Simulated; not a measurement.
# Pt2F8, PBE with spin-orbit coupling: a self-consistent calculation at fixed positions

Program: an electronic-structure code (development build), plane waves with its own PAW datasets. The cell is strained, with displaced atoms. It was generated, and needn't be a real material. It carries a charge of +1 e.

## Input

Lengths are in Å, energies in eV and positions fractional. Keys for the starting density, mixing and convergence are left out.

```yaml
crystal:
  lattice:
    - [0.021089, 4.689781, 2.944474]
    - [-0.000894, -4.613645, 2.820726]
    - [4.82732, -0.026714, -2.865647]
  atoms:
    - { symbol: Pt, position: [0.008618, 0.998359, 0.012609] }
    - { symbol: Pt, position: [0.763935, 0.260169, 0.495901] }
    - { symbol: F, position: [0.284797, 0.004632, 0.316171] }
    - { symbol: F, position: [0.676962, 0.956957, 0.692991] }
    - { symbol: F, position: [0.714049, 0.939989, 0.177296] }
    - { symbol: F, position: [0.744792, 0.520341, 0.808054] }
    - { symbol: F, position: [0.782464, 0.514202, 0.323951] }
    - { symbol: F, position: [0.157852, 0.440158, 0.679321] }
    - { symbol: F, position: [0.196702, 0.421078, 0.185967] }
    - { symbol: F, position: [0.232609, 0.015489, 0.819419] }
kpoints:
  mp_grid: { grid: [4, 4, 4], shift: [0.0, 0.0, 0.0] }
magnetization:
  noncollinear: true
  spin_orbit: true
scf:
  occupations: { method: fermi_dirac }
hamiltonian:
  pseudopotentials: { kind: paw_fr }
  xc: pbe
total_charge: 1
basis:
  ecutwfc: 420
```

## Result

- Free energy: -31577.1576 eV per cell, -3157.7158 eV per atom (its zero depends on the PAW datasets)
- Energy extrapolated to zero smearing: -31577.0581 eV per cell
- Valence electrons: 91
- k-points at the start of the run: 36
- Spin: spinor wavefunctions, with every site's spin moment under 0.01 μB

Electrons near each atom are the smooth valence density's integral over a sphere (radii in Å: Pt 1.40, F 0.96). The spheres may overlap, only waves up to 11 Å⁻¹ are summed, and the values aren't ionic charges.

| Atom | Electrons |
|---|---|
| Pt 1 | 17.35 |
| Pt 2 | 17.39 |
| F 3 | 6.66 |
| F 4 | 6.60 |
| F 5 | 6.66 |
| F 6 | 6.64 |
| F 7 | 6.63 |
| F 8 | 6.71 |
| F 9 | 6.65 |
| F 10 | 6.65 |

Long-wave Fourier components of the smooth valence density, as the integral over the cell of the density times exp(-iG·r), in electrons:

| h k l | d, Å | Re | Im |
|---|---|---|---|
| 0 0 1 | 4.837 | -0.16 | -1.12 |
| 1 -1 0 | 4.651 | -0.12 | -0.59 |
| 1 0 0 | 4.428 | 16.4 | 13.2 |
| 1 0 -1 | 4.398 | 12.5 | -13.5 |
| 0 1 0 | 4.336 | 13.0 | -14.0 |
| 0 1 -1 | 4.324 | 16.0 | 14.5 |
| 1 -1 1 | 3.360 | 26.0 | -1.04 |
| 1 -1 -1 | 3.345 | 25.8 | 0.53 |
| 1 1 -1 | 2.882 | 0.23 | 1.78 |
| 1 0 1 | 2.714 | 8.11 | -10.5 |
| 1 0 -2 | 2.693 | 9.81 | 10.4 |
| 0 1 1 | 2.688 | 11.0 | 8.81 |
| 0 1 -2 | 2.680 | 8.91 | -7.61 |
| 2 -1 0 | 2.660 | 8.03 | -9.64 |

This state isn't known to be the ground state.
